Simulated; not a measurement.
# F6KAgCs2, PBE: a self-consistent calculation at fixed positions

Program: an electronic-structure code (development build), plane waves with its own PAW datasets. The cell is strained, with displaced atoms. It was generated, and needn't be a real material.

## Input

Lengths are in Å, energies in eV and positions fractional. Keys for the starting density, mixing and convergence are left out.

```yaml
crystal:
  lattice:
    - [-0.050228, 4.753956, 4.647911]
    - [4.531095, 0.017927, 4.579756]
    - [4.509754, 4.664461, 0.039267]
  atoms:
    - { symbol: F, position: [0.755998, 0.27774, 0.215122] }
    - { symbol: F, position: [0.280712, 0.807116, 0.218868] }
    - { symbol: F, position: [0.23794, 0.743698, 0.763234] }
    - { symbol: F, position: [0.7524, 0.262802, 0.766079] }
    - { symbol: F, position: [0.244632, 0.214467, 0.792321] }
    - { symbol: F, position: [0.724748, 0.797778, 0.224354] }
    - { symbol: K, position: [0.518713, 0.462151, 0.499396] }
    - { symbol: Ag, position: [0.984416, 0.016612, 0.975649] }
    - { symbol: Cs, position: [0.228657, 0.226238, 0.240073] }
    - { symbol: Cs, position: [0.759193, 0.711245, 0.751876] }
kpoints:
  mp_grid: { grid: [4, 4, 4], shift: [0.5, 0.5, 0.5] }
magnetization:
  spin_polarized: false
scf:
  occupations: { method: fermi_dirac }
  lower_state_search: "off"
hamiltonian:
  pseudopotentials: { kind: paw }
  xc: pbe
basis:
  ecutwfc: 420
```

## Result

- Free energy: -25323.2404 eV per cell, -2532.3240 eV per atom (its zero depends on the PAW datasets)
- Energy extrapolated to zero smearing: -25323.1170 eV per cell
- Valence electrons: 88
- k-points at the start of the run: 32
- Spin: not polarised

Electrons near each atom are the smooth valence density's integral over a sphere (radii in Å: F 0.96, K 1.40, Ag 1.40, Cs 1.40). The spheres may overlap, only waves up to 11 Å⁻¹ are summed, and the values aren't ionic charges.

| Atom | Electrons |
|---|---|
| F 1 | 6.65 |
| F 2 | 6.61 |
| F 3 | 6.61 |
| F 4 | 6.66 |
| F 5 | 6.63 |
| F 6 | 6.61 |
| K 7 | 8.05 |
| Ag 8 | 17.79 |
| Cs 9 | 6.72 |
| Cs 10 | 6.70 |

Long-wave Fourier components of the smooth valence density, as the integral over the cell of the density times exp(-iG·r), in electrons:

| h k l | d, Å | Re | Im |
|---|---|---|---|
| 1 0 0 | 5.405 | 8.92 | 2.48 |
| 1 1 1 | 5.327 | 6.48 | 1.47 |
| 0 1 0 | 5.301 | 12.3 | -3.88 |
| 0 0 1 | 5.269 | 15.9 | 2.46 |
| 1 0 1 | 4.699 | 23.2 | 4.79 |
| 1 1 0 | 4.593 | 23.6 | -7.13 |
| 0 1 1 | 4.545 | 23.9 | -3.37 |
| 2 1 1 | 3.323 | 14.7 | 8.88 |
| 1 -1 0 | 3.292 | 12.9 | -1.21 |
| 0 1 -1 | 3.247 | 15.0 | 0.37 |
| 1 1 2 | 3.242 | 13.2 | 7.56 |
| 1 0 -1 | 3.241 | 14.1 | -4.09 |
| 1 2 1 | 3.221 | 11.8 | 1.06 |
| 2 0 1 | 2.851 | 1.79 | 4.53 |

This state isn't known to be the ground state.
